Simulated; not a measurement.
# Co, a composed functional: a self-consistent calculation at fixed positions

Program: an electronic-structure code (development build), plane waves with its own PAW datasets. The system is an isolated atom, molecule or cluster in a periodic box.

## Input

Lengths are in Å, energies in eV and positions fractional. Keys for the starting density, mixing and convergence are left out.

```yaml
crystal:
  lattice:
    - [8.046871, 0.0, 0.0]
    - [0.0, 8.046871, 0.0]
    - [0.0, 0.0, 8.046871]
  atoms:
    - { symbol: Co, position: [0.5, 0.5, 0.5], spin: 3.0 }
kpoints:
  mp_grid: { grid: [1, 1, 1], shift: [0, 0, 0] }
magnetization:
  spin_polarized: true
scf:
  occupations: { method: gaussian, width: 0.0194 }
hamiltonian:
  pseudopotentials: { kind: paw }
  xc:
    exchange: pbe
    correlation: pbe
    exx: [{ coeff: 0.392, omega: 0.802 }, { coeff: 0.13 }]
basis:
  ecutwfc: 420
```

## Result

- Free energy: -5121.0852 eV per cell, -5121.0852 eV per atom (its zero depends on the PAW datasets)
- Energy extrapolated to zero smearing: -5121.0852 eV per cell
- Valence electrons: 17
- k-points at the start of the run: 1
- Spin: collinear
- Total spin moment of the cell: about 3.0 μB

Electrons near each atom are the smooth valence density's integral over a sphere (radii in Å: Co 1.39). The spheres may overlap, only waves up to 11 Å⁻¹ are summed, and the values aren't ionic charges. The spin moments are the program's own, from other spheres that don't overlap.

| Atom | Electrons | Spin moment, μB |
|---|---|---|
| Co 1 | 15.54 | 3.00 |

Long-wave Fourier components of the smooth valence density, as its integral over the cell times exp(-iG·r), in electrons:

| h k l | d, Å | Re | Im |
|---|---|---|---|
| 0 0 1 | 8.047 | -16.0 | 0.00 |
| 0 1 0 | 8.047 | -16.0 | 0.00 |
| 1 0 0 | 8.047 | -16.0 | 0.00 |
| 0 1 1 | 5.690 | 15.2 | 0.00 |
| 0 1 -1 | 5.690 | 15.2 | 0.00 |
| 1 0 1 | 5.690 | 15.2 | 0.00 |
| 1 0 -1 | 5.690 | 15.2 | 0.00 |
| 1 1 0 | 5.690 | 15.2 | 0.00 |
| 1 -1 0 | 5.690 | 15.2 | 0.00 |
| 1 1 1 | 4.646 | -14.5 | 0.00 |
| 1 1 -1 | 4.646 | -14.5 | 0.00 |
| 1 -1 1 | 4.646 | -14.5 | 0.00 |
| 1 -1 -1 | 4.646 | -14.5 | 0.00 |
| 0 0 2 | 4.023 | 14.0 | 0.00 |

This state isn't known to be the ground state.
